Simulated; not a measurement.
# LaB6, a composed functional: a self-consistent calculation at fixed positions

Program: an electronic-structure code (development build), plane waves with its own PAW datasets. The cell is a known structure type with other elements put in, at an estimated volume, with no exact symmetry. It was generated, and needn't be a real material.

## Input

Lengths are in Å, energies in eV and positions fractional. Keys for the starting density, mixing and convergence are left out.

```yaml
crystal:
  lattice:
    - [4.17197763, 0.01622784, -0.02790306]
    - [0.01622784, 4.17201472, -0.021445]
    - [-0.02790306, -0.021445, 4.14027171]
  atoms:
    - { symbol: La, position: [0.006675, 0.995887, 0.998735] }
    - { symbol: B, position: [0.202831, 0.502895, 0.496219] }
    - { symbol: B, position: [0.498401, 0.203653, 0.503473] }
    - { symbol: B, position: [0.808206, 0.488407, 0.498438] }
    - { symbol: B, position: [0.504866, 0.810575, 0.495088] }
    - { symbol: B, position: [0.500888, 0.50293, 0.20109] }
    - { symbol: B, position: [0.49463, 0.495973, 0.793957] }
kpoints:
  mp_grid: { grid: [4, 4, 4], shift: [0.5, 0.5, 0.0] }
magnetization:
  spin_polarized: false
scf:
  occupations: { method: fermi_dirac, width: 0.0263 }
  lower_state_search: "off"
hamiltonian:
  pseudopotentials: { kind: paw }
  xc: { exchange: { slater: 0.5, rpbe: 0.5 }, correlation: lyp }
basis:
  ecutwfc: 420
```

## Result

- Free energy: -7041.2084 eV per cell, -1005.8869 eV per atom (its zero depends on the PAW datasets)
- Energy extrapolated to zero smearing: -7041.2051 eV per cell
- Valence electrons: 29
- k-points at the start of the run: 32
- Spin: not polarised

Electrons near each atom are the smooth valence density's integral over a sphere (radii in Å: La 1.40, B 1.15). The spheres may overlap, only waves up to 11 Å⁻¹ are summed, and the values aren't ionic charges.

| Atom | Electrons |
|---|---|
| La 1 | 8.20 |
| B 2 | 3.61 |
| B 3 | 3.65 |
| B 4 | 3.50 |
| B 5 | 3.48 |
| B 6 | 3.55 |
| B 7 | 3.57 |

Long-wave Fourier components of the smooth valence density, as its integral over the cell times exp(-iG·r), in electrons:

| h k l | d, Å | Re | Im |
|---|---|---|---|
| 0 1 0 | 4.172 | -0.63 | -0.03 |
| 1 0 0 | 4.172 | -0.66 | -0.33 |
| 0 0 1 | 4.140 | -0.81 | -0.02 |
| 1 1 0 | 2.961 | 4.90 | 0.07 |
| 1 0 -1 | 2.958 | 4.90 | -0.18 |
| 0 1 -1 | 2.954 | 4.78 | 0.18 |
| 1 -1 0 | 2.939 | 4.69 | -0.20 |
| 0 1 1 | 2.924 | 4.93 | 0.29 |
| 1 0 1 | 2.919 | 4.84 | -0.15 |
| 1 1 -1 | 2.428 | 4.60 | -0.15 |
| 1 -1 -1 | 2.399 | 4.35 | -0.23 |
| 1 -1 1 | 2.394 | 4.46 | -0.13 |
| 1 1 1 | 2.390 | 4.16 | -0.06 |
| 0 2 0 | 2.086 | 3.25 | 0.26 |

This state isn't known to be the ground state.
